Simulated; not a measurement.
# Ge6Ti10, r2SCAN: a self-consistent calculation at fixed positions

Program: an electronic-structure code (development build), plane waves with its own PAW datasets. The cell is a crystal's, with a point defect. It was generated, and needn't be a real material.

## Input

Lengths are in Å, energies in eV and positions fractional. Keys for the starting density, mixing and convergence are left out.

```yaml
crystal:
  lattice:
    - [3.552523, 6.17061, -0.116563]
    - [-3.763914, 6.292656, -0.052545]
    - [-0.044364, -0.067659, 5.224491]
  atoms:
    - { symbol: Ge, position: [0.59656, 0.394837, 0.253103] }
    - { symbol: Ti, position: [0.607216, 0.993336, 0.751035] }
    - { symbol: Ge, position: [0.012314, 0.586823, 0.250268] }
    - { symbol: Ge, position: [0.403412, 0.605531, 0.757805] }
    - { symbol: Ge, position: [0.377534, 0.018156, 0.252065] }
    - { symbol: Ge, position: [0.986424, 0.406386, 0.732244] }
    - { symbol: Ti, position: [0.328514, 0.332719, 0.009671] }
    - { symbol: Ti, position: [0.656154, 0.658385, 0.492646] }
    - { symbol: Ti, position: [0.669882, 0.651781, 0.998867] }
    - { symbol: Ti, position: [0.330075, 0.335781, 0.483165] }
    - { symbol: Ti, position: [0.226939, 0.775268, 0.260008] }
    - { symbol: Ti, position: [0.231678, 0.0113, 0.743536] }
    - { symbol: Ti, position: [0.013379, 0.207608, 0.245072] }
    - { symbol: Ti, position: [0.772912, 0.2172, 0.744336] }
    - { symbol: Ti, position: [0.763553, 0.00348, 0.255339] }
    - { symbol: Ge, position: [0.001064, 0.784598, 0.746945] }
kpoints:
  mp_grid: { grid: [3, 3, 4], shift: [0.0, 0.5, 0.0] }
magnetization:
  spin_polarized: false
scf:
  occupations: { method: fermi_dirac }
  lower_state_search: "off"
hamiltonian:
  pseudopotentials: { kind: paw }
  xc: r2scan
basis:
  ecutwfc: 500
```

## Result

- Free energy: -50865.6415 eV per cell, -3179.1026 eV per atom (its zero depends on the PAW datasets)
- Energy extrapolated to zero smearing: -50865.4092 eV per cell
- Valence electrons: 204
- k-points at the start of the run: 19
- Spin: not polarised

Electrons near each atom are the smooth valence density's integral over a sphere (radii in Å: Ge 1.40, Ti 1.40). The spheres may overlap, only waves up to 11 Å⁻¹ are summed, and the values aren't ionic charges.

| Atom | Electrons |
|---|---|
| Ge 1 | 13.58 |
| Ti 2 | 11.38 |
| Ge 3 | 13.51 |
| Ge 4 | 13.51 |
| Ge 5 | 13.65 |
| Ge 6 | 13.47 |
| Ti 7 | 11.41 |
| Ti 8 | 11.36 |
| Ti 9 | 11.33 |
| Ti 10 | 11.44 |
| Ti 11 | 11.02 |
| Ti 12 | 11.04 |
| Ti 13 | 11.13 |
| Ti 14 | 11.01 |
| Ti 15 | 11.01 |
| Ge 16 | 13.05 |

Long-wave Fourier components of the smooth valence density, as its integral over the cell times exp(-iG·r), in electrons:

| h k l | d, Å | Re | Im |
|---|---|---|---|
| 0 1 0 | 6.402 | -10.3 | -1.01 |
| 1 1 0 | 6.227 | -5.81 | -0.78 |
| 1 0 0 | 6.214 | -5.73 | -3.61 |
| 0 0 1 | 5.223 | -2.73 | -2.22 |
| 1 0 -1 | 4.056 | 3.19 | -4.18 |
| 1 1 -1 | 4.056 | -1.20 | -2.68 |
| 0 1 1 | 4.050 | -6.22 | -0.29 |
| 0 1 -1 | 4.043 | 5.69 | 0.65 |
| 1 1 1 | 3.950 | 0.88 | 3.65 |
| 1 0 1 | 3.943 | -4.90 | 4.64 |
| 1 2 0 | 3.664 | -3.99 | 3.72 |
| 1 -1 0 | 3.656 | -0.64 | -4.85 |
| 2 1 0 | 3.559 | -8.44 | 7.17 |
| 0 2 0 | 3.201 | 2.87 | -4.02 |

This state isn't known to be the ground state.
